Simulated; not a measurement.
# Ag2Si2Ca, HSE06: a self-consistent calculation at fixed positions

Program: an electronic-structure code (development build), plane waves with its own PAW datasets. The cell is a known structure type with other elements put in, then strained and with its atoms displaced. It was generated, and needn't be a real material.

## Input

Lengths are in Å, energies in eV and positions fractional. Keys for the starting density, mixing and convergence are left out.

```yaml
crystal:
  lattice:
    - [-0.021767, 4.12099, -0.05622]
    - [4.198917, -0.021767, 0.068944]
    - [2.004655, 2.118044, -5.005422]
  atoms:
    - { symbol: Ag, position: [0.750112, 0.23068, 0.501578] }
    - { symbol: Ag, position: [0.250052, 0.735958, 0.499763] }
    - { symbol: Si, position: [0.381955, 0.361191, 0.250068] }
    - { symbol: Si, position: [0.639223, 0.610713, 0.750594] }
    - { symbol: Ca, position: [0.002345, 0.00063, 0.004829] }
kpoints:
  mp_grid: { grid: [3, 3, 2], shift: [0, 0, 0] }
magnetization:
  spin_polarized: false
scf:
  occupations: { method: fermi_dirac }
hamiltonian:
  pseudopotentials: { kind: paw }
  xc: hse06
basis:
  ecutwfc: 420
```

## Result

The hybrid ran on the mesh above. Its free energy and density were then corrected to a 5×5×4 mesh, by adding the change that a PBE run showed between the two meshes.

- Free energy: -18278.2856 eV per cell, -3655.6571 eV per atom (its zero depends on the PAW datasets)
- Valence electrons: 56
- k-points at the start of the run: 10
- Spin: not polarised

Electrons near each atom are the smooth valence density's integral over a sphere (radii in Å: Ag 1.40, Si 1.40, Ca 1.40). The spheres may overlap, only waves up to 11 Å⁻¹ are summed, and the values aren't ionic charges.

| Atom | Electrons |
|---|---|
| Ag 1 | 18.54 |
| Ag 2 | 18.54 |
| Si 3 | 3.65 |
| Si 4 | 3.66 |
| Ca 5 | 8.47 |

Long-wave Fourier components of the smooth valence density, as its integral over the cell times exp(-iG·r), in electrons:

| h k l | d, Å | Re | Im |
|---|---|---|---|
| 0 0 1 | 5.008 | -24.6 | -0.10 |
| 0 1 0 | 3.917 | 4.57 | -0.23 |
| 1 0 1 | 3.847 | 3.84 | -0.12 |
| 0 1 1 | 3.826 | 3.76 | -0.50 |
| 1 0 0 | 3.774 | 4.15 | 0.07 |
| 1 -1 0 | 2.954 | -17.3 | 2.25 |
| 1 1 1 | 2.926 | -17.3 | -2.72 |
| 0 1 -1 | 2.656 | 5.47 | 0.16 |
| 1 0 2 | 2.629 | 6.10 | -0.44 |
| 1 -1 1 | 2.594 | 27.2 | -2.65 |
| 0 1 2 | 2.572 | 5.76 | -0.23 |
| 1 0 -1 | 2.560 | 5.75 | 0.02 |
| 1 1 0 | 2.530 | 26.5 | 2.20 |
| 1 1 2 | 2.522 | 26.4 | 1.72 |

This state isn't known to be the ground state.
